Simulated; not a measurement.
# Sn4S8N8C8, r2SCAN: a self-consistent calculation at fixed positions

Program: an electronic-structure code (development build), plane waves with its own PAW datasets. The cell is strained, with displaced atoms. It was generated, and needn't be a real material.

## Input

Lengths are in Å, energies in eV and positions fractional. Keys for the starting density, mixing and convergence are left out.

```yaml
crystal:
  lattice:
    - [10.012159, -0.002773, 0.052589]
    - [-0.328843, 5.706541, 0.029912]
    - [3.729444, -1.870171, 10.203201]
  atoms:
    - { symbol: Sn, position: [0.226099, 0.179763, 0.238807] }
    - { symbol: Sn, position: [0.72018, 0.182749, 0.246714] }
    - { symbol: Sn, position: [0.292459, 0.814379, 0.752984] }
    - { symbol: Sn, position: [0.782967, 0.821253, 0.753665] }
    - { symbol: S, position: [0.069822, 0.866142, 0.095922] }
    - { symbol: S, position: [0.565134, 0.870969, 0.092302] }
    - { symbol: S, position: [0.432355, 0.138792, 0.909039] }
    - { symbol: S, position: [0.933044, 0.144951, 0.905931] }
    - { symbol: S, position: [0.246446, 0.285611, 0.622301] }
    - { symbol: S, position: [0.752521, 0.278032, 0.61774] }
    - { symbol: S, position: [0.255363, 0.709353, 0.376134] }
    - { symbol: S, position: [0.752552, 0.718588, 0.373119] }
    - { symbol: "N", position: [0.107772, 0.416938, 0.150879] }
    - { symbol: "N", position: [0.60838, 0.417864, 0.144644] }
    - { symbol: "N", position: [0.397133, 0.580176, 0.849461] }
    - { symbol: "N", position: [0.894587, 0.589329, 0.843495] }
    - { symbol: "N", position: [0.005018, 0.234921, 0.408933] }
    - { symbol: "N", position: [0.509859, 0.227218, 0.401842] }
    - { symbol: "N", position: [0.491786, 0.779817, 0.601907] }
    - { symbol: "N", position: [0.990968, 0.775557, 0.590772] }
    - { symbol: C, position: [0.091262, 0.596098, 0.131797] }
    - { symbol: C, position: [0.591236, 0.607703, 0.127269] }
    - { symbol: C, position: [0.412639, 0.401317, 0.870089] }
    - { symbol: C, position: [0.909539, 0.403296, 0.87129] }
    - { symbol: C, position: [0.400626, 0.253642, 0.502512] }
    - { symbol: C, position: [0.899796, 0.258175, 0.495419] }
    - { symbol: C, position: [0.08977, 0.742793, 0.504589] }
    - { symbol: C, position: [0.595039, 0.748644, 0.503283] }
kpoints:
  mp_grid: { grid: [2, 3, 2], shift: [0.0, 0.0, 0.0] }
magnetization:
  spin_polarized: false
scf:
  occupations: { method: fermi_dirac }
  lower_state_search: "off"
hamiltonian:
  pseudopotentials: { kind: paw }
  xc: r2scan
basis:
  ecutwfc: 500
```

## Result

- Free energy: -36487.2101 eV per cell, -1303.1146 eV per atom (its zero depends on the PAW datasets)
- Energy extrapolated to zero smearing: -36487.2101 eV per cell
- Valence electrons: 176
- k-points at the start of the run: 8
- Spin: not polarised

Electrons near each atom are the smooth valence density's integral over a sphere (radii in Å: Sn 1.40, S 1.32, N 1.02, C 1.06). The spheres may overlap, only waves up to 11 Å⁻¹ are summed, and the values aren't ionic charges.

| Atom | Electrons |
|---|---|
| Sn 1 | 11.89 |
| Sn 2 | 11.93 |
| Sn 3 | 12.04 |
| Sn 4 | 11.96 |
| S 5 | 5.51 |
| S 6 | 5.55 |
| S 7 | 5.57 |
| S 8 | 5.61 |
| S 9 | 5.58 |
| S 10 | 5.67 |
| S 11 | 5.40 |
| S 12 | 5.45 |
| N 13 | 5.48 |
| N 14 | 5.33 |
| N 15 | 5.48 |
| N 16 | 5.30 |
| N 17 | 5.40 |
| N 18 | 5.18 |
| N 19 | 5.32 |
| N 20 | 5.53 |
| C 21 | 4.97 |
| C 22 | 4.79 |
| C 23 | 5.00 |
| C 24 | 4.75 |
| C 25 | 4.50 |
| C 26 | 4.97 |
| C 27 | 4.91 |
| C 28 | 4.54 |

Long-wave Fourier components of the smooth valence density, as its integral over the cell times exp(-iG·r), in electrons:

| h k l | d, Å | Re | Im |
|---|---|---|---|
| 0 0 1 | 10.194 | -5.07 | 0.06 |
| 1 0 0 | 9.404 | -1.17 | 0.35 |
| 1 0 1 | 8.494 | -1.12 | -1.22 |
| 1 0 -1 | 5.976 | -0.54 | -0.41 |
| 0 1 0 | 5.618 | 3.48 | -0.27 |
| 0 1 -1 | 5.331 | 28.1 | -0.32 |
| 1 0 2 | 5.296 | -0.42 | 0.01 |
| 0 0 2 | 5.097 | -23.7 | -1.55 |
| 1 -1 1 | 5.022 | -0.56 | -0.17 |
| 2 0 1 | 4.956 | -38.5 | 0.82 |
| 1 1 0 | 4.836 | -0.90 | 0.20 |
| 1 -1 0 | 4.811 | -1.08 | 1.11 |
| 2 0 0 | 4.702 | -14.4 | 3.13 |
| 0 1 1 | 4.592 | -36.1 | -0.46 |

This state isn't known to be the ground state.
